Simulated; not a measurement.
# PtF, a composed functional: a self-consistent calculation at fixed positions

Program: an electronic-structure code (development build), plane waves with its own PAW datasets. The cell is a known structure type with other elements put in, at an estimated volume, with no exact symmetry. It was generated, and needn't be a real material.

## Input

Lengths are in Å, energies in eV and positions fractional. Keys for the starting density, mixing and convergence are left out.

```yaml
crystal:
  lattice:
    - [0.00076475, 2.26871668, 2.26234918]
    - [2.27681875, 0.0041167, 2.25899622]
    - [2.27786939, 2.26641537, 0.00306606]
  atoms:
    - { symbol: Pt, position: [0.047475, 0.95063, 0.007199] }
    - { symbol: F, position: [0.467151, 0.462773, 0.581472] }
kpoints:
  mp_grid: { grid: [7, 7, 7], shift: [0.0, 0.5, 0.0] }
magnetization:
  spin_polarized: false
scf:
  occupations: { method: fermi_dirac }
  lower_state_search: "off"
hamiltonian:
  pseudopotentials: { kind: paw }
  xc: { exchange: { slater: 0.22, b88: 0.78 }, correlation: pbe }
basis:
  ecutwfc: 420
```

## Result

- Free energy: -13272.9504 eV per cell, -6636.4752 eV per atom (its zero depends on the PAW datasets)
- Energy extrapolated to zero smearing: -13272.9225 eV per cell
- Valence electrons: 25
- k-points at the start of the run: 172
- Spin: not polarised

Electrons near each atom are the smooth valence density's integral over a sphere (radii in Å: Pt 1.40, F 0.96). The spheres may overlap, only waves up to 11 Å⁻¹ are summed, and the values aren't ionic charges.

| Atom | Electrons |
|---|---|
| Pt 1 | 16.89 |
| F 2 | 6.72 |

Long-wave Fourier components of the smooth valence density, as its integral over the cell times exp(-iG·r), in electrons:

| h k l | d, Å | Re | Im |
|---|---|---|---|
| 1 1 1 | 2.621 | 4.57 | 0.04 |
| 1 0 0 | 2.620 | 4.23 | -3.76 |
| 0 0 1 | 2.616 | 5.15 | 1.96 |
| 0 1 0 | 2.615 | 4.22 | 1.74 |
| 0 1 1 | 2.277 | 11.9 | 0.89 |
| 1 0 1 | 2.265 | 11.6 | -3.96 |
| 1 1 0 | 2.259 | 11.8 | 1.94 |
| 1 1 2 | 1.607 | 6.55 | -1.95 |
| 1 -1 0 | 1.605 | 6.30 | -2.42 |
| 1 0 -1 | 1.604 | 6.16 | 0.91 |
| 1 2 1 | 1.604 | 6.87 | 1.60 |
| 2 1 1 | 1.602 | 6.76 | -0.93 |
| 0 1 -1 | 1.597 | 5.94 | 3.39 |
| 1 2 2 | 1.372 | 0.34 | 1.34 |

This state isn't known to be the ground state.
